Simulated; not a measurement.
# DyMg3, r2SCAN: a self-consistent calculation at fixed positions

Program: an electronic-structure code (development build), plane waves with its own PAW datasets. The cell matches entry 1540879 of the Crystallography Open Database, at 1.046 times its volume per atom.

## Input

Lengths are in Å, energies in eV and positions fractional. Keys for the starting density, mixing and convergence are left out.

```yaml
crystal:
  lattice:
    - [0.0, 3.70357629, 3.70357629]
    - [3.70357629, 0.0, 3.70357629]
    - [3.70357629, 3.70357629, 0.0]
  atoms:
    - { symbol: Dy, position: [0.0, 0.0, 0.0] }
    - { symbol: Mg, position: [0.25, 0.25, 0.25] }
    - { symbol: Mg, position: [0.75, 0.75, 0.75] }
    - { symbol: Mg, position: [0.5, 0.5, 0.5] }
kpoints:
  mp_grid: { grid: [4, 4, 4], shift: [0.0, 0.0, 0.0] }
magnetization:
  spin_polarized: false
scf:
  occupations: { method: fermi_dirac }
  lower_state_search: standard
hamiltonian:
  pseudopotentials: { kind: paw }
  xc: r2scan
basis:
  ecutwfc: 500
```

## Result

- Free energy: -16393.0113 eV per cell, -4098.2528 eV per atom (its zero depends on the PAW datasets)
- Energy extrapolated to zero smearing: -16392.8229 eV per cell
- Valence electrons: 50
- k-points at the start of the run: 36 (the crystal's symmetry wasn't imposed)
- Spin: not polarised

Electrons near each atom are the smooth valence density's integral over a sphere (radii in Å: Dy 1.40, Mg 1.40). The spheres may overlap, only waves up to 11 Å⁻¹ are summed, and the values aren't ionic charges.

| Atom | Electrons |
|---|---|
| Dy 1 | 17.85 |
| Mg 2 | 8.93 |
| Mg 3 | 8.93 |
| Mg 4 | 8.85 |

Long-wave Fourier components of the smooth valence density, as its integral over the cell times exp(-iG·r), in electrons:

| h k l | d, Å | Re | Im |
|---|---|---|---|
| 0 0 1 | 4.277 | 7.22 | 0.00 |
| 0 1 0 | 4.277 | 7.22 | 0.00 |
| 1 0 0 | 4.277 | 7.22 | 0.00 |
| 1 1 1 | 4.277 | 7.22 | 0.00 |
| 0 1 1 | 3.704 | 6.58 | 0.00 |
| 1 0 1 | 3.704 | 6.58 | 0.00 |
| 1 1 0 | 3.704 | 6.58 | 0.00 |
| 0 1 -1 | 2.619 | 31.2 | 0.00 |
| 1 0 -1 | 2.619 | 31.2 | 0.00 |
| 1 1 2 | 2.619 | 31.2 | 0.00 |
| 1 2 1 | 2.619 | 31.2 | 0.00 |
| 1 -1 0 | 2.619 | 31.2 | 0.00 |
| 2 1 1 | 2.619 | 31.2 | 0.00 |
| 0 2 1 | 2.233 | 3.79 | 0.00 |

This state isn't known to be the ground state.
